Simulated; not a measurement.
# H2Br2, a composed functional: a self-consistent calculation at fixed positions

Program: an electronic-structure code (development build), plane waves with its own PAW datasets. The cell is strained, with displaced atoms. It was generated, and needn't be a real material.

## Input

Lengths are in Å, energies in eV and positions fractional. Keys for the starting density, mixing and convergence are left out.

```yaml
crystal:
  lattice:
    - [-5.389228, 3.064189, 2.951282]
    - [2.68909, -0.053937, 2.991333]
    - [2.535243, 2.65266, 0.090782]
  atoms:
    - { symbol: H, position: [0.932604, 0.987293, 0.987781] }
    - { symbol: H, position: [0.516379, 0.442515, 0.585928] }
    - { symbol: Br, position: [0.225408, 0.813542, 0.706007] }
    - { symbol: Br, position: [0.751669, 0.28841, 0.154664] }
kpoints:
  mp_grid: { grid: [3, 5, 6], shift: [0.0, 0.5, 0.0] }
magnetization:
  spin_polarized: false
scf:
  occupations: { method: fermi_dirac, width: 0.075 }
  lower_state_search: "off"
hamiltonian:
  pseudopotentials: { kind: paw }
  xc: { exchange: r2scan, correlation: pbesol }
basis:
  ecutwfc: 500
```

## Result

- Free energy: -5626.1161 eV per cell, -1406.5290 eV per atom (its zero depends on the PAW datasets)
- Energy extrapolated to zero smearing: -5626.1052 eV per cell
- Valence electrons: 16
- k-points at the start of the run: 46
- Spin: not polarised

Electrons near each atom are the smooth valence density's integral over a sphere (radii in Å: H 0.66, Br 1.40). The spheres may overlap, only waves up to 11 Å⁻¹ are summed, and the values aren't ionic charges.

| Atom | Electrons |
|---|---|
| H 1 | 0.34 |
| H 2 | 0.34 |
| Br 3 | 5.87 |
| Br 4 | 5.84 |

Long-wave Fourier components of the smooth valence density, as its integral over the cell times exp(-iG·r), in electrons:

| h k l | d, Å | Re | Im |
|---|---|---|---|
| 1 0 0 | 6.657 | 0.90 | 0.34 |
| 0 1 0 | 3.519 | 0.63 | -0.29 |
| 2 0 0 | 3.329 | -5.70 | -0.68 |
| 1 -1 0 | 3.294 | -5.07 | -2.58 |
| 0 0 1 | 3.213 | 1.02 | 0.79 |
| 1 -1 -1 | 3.190 | -2.04 | 0.23 |
| 0 1 1 | 3.183 | -5.04 | -0.77 |
| 1 0 -1 | 3.049 | -4.33 | 2.42 |
| 1 1 0 | 2.956 | 6.01 | -0.94 |
| 1 0 1 | 2.759 | 4.76 | 2.20 |
| 2 -1 -1 | 2.645 | 4.62 | 0.37 |
| 1 1 1 | 2.632 | 0.66 | 0.47 |
| 2 -1 0 | 2.593 | -0.90 | 0.00 |
| 2 0 -1 | 2.474 | -1.18 | 0.51 |

This state isn't known to be the ground state.
